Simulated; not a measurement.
# Ag4Cd4, a composed functional: a self-consistent calculation at fixed positions

Program: an electronic-structure code (development build), plane waves with its own PAW datasets. The cell is strained, with displaced atoms. It was generated, and needn't be a real material.

## Input

Lengths are in Å, energies in eV and positions fractional. Keys for the starting density, mixing and convergence are left out.

```yaml
crystal:
  lattice:
    - [6.588353, 3.48169, -0.017033]
    - [0.00294, 6.957501, -0.140761]
    - [0.026674, -0.070381, 3.335075]
  atoms:
    - { symbol: Ag, position: [0.005597, 0.00112, 0.025369] }
    - { symbol: Ag, position: [0.985077, 0.490823, 0.021448] }
    - { symbol: Ag, position: [0.511368, 0.241122, 0.957883] }
    - { symbol: Ag, position: [0.529828, 0.728772, 0.949171] }
    - { symbol: Cd, position: [0.28458, 0.101324, 0.495875] }
    - { symbol: Cd, position: [0.205885, 0.636603, 0.487373] }
    - { symbol: Cd, position: [0.759844, 0.357821, 0.537209] }
    - { symbol: Cd, position: [0.735718, 0.895672, 0.526017] }
kpoints:
  mp_grid: { grid: [2, 2, 3], shift: [0, 0, 0] }
magnetization:
  spin_polarized: false
scf:
  occupations: { method: fermi_dirac }
hamiltonian:
  pseudopotentials: { kind: paw }
  xc: { exchange: pbe, correlation: pbe, exx: { coeff: 0.257 } }
basis:
  ecutwfc: 420
```

## Result

The hybrid ran on the mesh above. Its free energy and density were then corrected to a 3×3×5 mesh, by adding the change that a PBE run showed between the two meshes.

- Free energy: -63403.3071 eV per cell, -7925.4134 eV per atom (its zero depends on the PAW datasets)
- Valence electrons: 156
- k-points at the start of the run: 8
- Spin: not polarised

Electrons near each atom are the smooth valence density's integral over a sphere (radii in Å: Ag 1.40, Cd 1.40). The spheres may overlap, only waves up to 11 Å⁻¹ are summed, and the values aren't ionic charges.

| Atom | Electrons |
|---|---|
| Ag 1 | 18.11 |
| Ag 2 | 18.09 |
| Ag 3 | 18.15 |
| Ag 4 | 18.10 |
| Cd 5 | 18.75 |
| Cd 6 | 18.72 |
| Cd 7 | 18.83 |
| Cd 8 | 18.83 |

Long-wave Fourier components of the smooth valence density, as its integral over the cell times exp(-iG·r), in electrons:

| h k l | d, Å | Re | Im |
|---|---|---|---|
| 1 0 0 | 6.586 | 0.81 | 6.49 |
| 1 1 0 | 6.152 | -3.07 | 1.04 |
| 0 1 0 | 6.146 | 4.39 | -1.37 |
| 2 1 0 | 3.715 | 10.5 | 3.14 |
| 1 -1 0 | 3.710 | -9.16 | -4.97 |
| 1 2 0 | 3.477 | -2.98 | 1.01 |
| 0 0 1 | 3.333 | -4.01 | 8.03 |
| 2 0 0 | 3.293 | -0.72 | -7.61 |
| 2 2 0 | 3.076 | -3.97 | 3.40 |
| 0 2 0 | 3.073 | 3.07 | -3.56 |
| 1 0 1 | 2.993 | -6.95 | -7.55 |
| 0 1 -1 | 2.985 | -6.24 | -0.68 |
| 1 1 -1 | 2.967 | 0.26 | -5.47 |
| 1 0 -1 | 2.954 | 8.09 | 14.6 |

This state isn't known to be the ground state.
